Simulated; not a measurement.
# BaPb2, a composed functional: a self-consistent calculation at fixed positions

Program: an electronic-structure code (development build), plane waves with its own PAW datasets. The cell is a known structure type with other elements put in, at an estimated volume. It was generated, and needn't be a real material.

## Input

Lengths are in Å, energies in eV and positions fractional. Keys for the starting density, mixing and convergence are left out.

```yaml
crystal:
  lattice:
    - [0.0, 3.816573, 3.816573]
    - [3.816573, 0.0, 3.816573]
    - [3.816573, 3.816573, 0.0]
  atoms:
    - { symbol: Ba, position: [0.0, 0.0, 0.0] }
    - { symbol: Pb, position: [0.25, 0.25, 0.25] }
    - { symbol: Pb, position: [0.75, 0.75, 0.75] }
kpoints:
  mp_grid: { grid: [2, 2, 2], shift: [0, 0, 0] }
magnetization:
  spin_polarized: false
scf:
  occupations: { method: fermi_dirac, width: 0.0981 }
hamiltonian:
  pseudopotentials: { kind: paw }
  xc:
    exchange: hjs_pbesol
    correlation: pbesol
    exx: { coeff: 0.211, omega: 0.17 }
basis:
  ecutwfc: 420
```

## Result

The hybrid ran on the mesh above. Its free energy and density were then corrected to a 4×4×4 mesh, by adding the change that a PBEsol run showed between the two meshes.

- Free energy: -29467.9266 eV per cell, -9822.6422 eV per atom (its zero depends on the PAW datasets)
- Valence electrons: 38
- k-points at the start of the run: 3
- Spin: not polarised

Electrons near each atom are the smooth valence density's integral over a sphere (radii in Å: Ba 1.40, Pb 1.40). The spheres may overlap, only waves up to 11 Å⁻¹ are summed, and the values aren't ionic charges.

| Atom | Electrons |
|---|---|
| Ba 1 | 7.48 |
| Pb 2 | 12.02 |
| Pb 3 | 12.02 |

Long-wave Fourier components of the smooth valence density, as its integral over the cell times exp(-iG·r), in electrons:

| h k l | d, Å | Re | Im |
|---|---|---|---|
| 0 1 0 | 4.407 | 5.65 | 0.00 |
| 1 0 0 | 4.407 | 5.65 | 0.00 |
| 1 1 1 | 4.407 | 5.65 | 0.00 |
| 0 0 1 | 4.407 | 5.65 | 0.00 |
| 1 1 0 | 3.817 | -13.5 | 0.00 |
| 0 1 1 | 3.817 | -13.5 | 0.00 |
| 1 0 1 | 3.817 | -13.5 | 0.00 |
| 1 -1 0 | 2.699 | 16.0 | 0.00 |
| 0 1 -1 | 2.699 | 16.0 | 0.00 |
| 1 0 -1 | 2.699 | 16.0 | 0.00 |
| 1 2 1 | 2.699 | 16.0 | 0.00 |
| 2 1 1 | 2.699 | 16.0 | 0.00 |
| 1 1 2 | 2.699 | 16.0 | 0.00 |
| 1 2 0 | 2.301 | 1.74 | 0.00 |

This state isn't known to be the ground state.
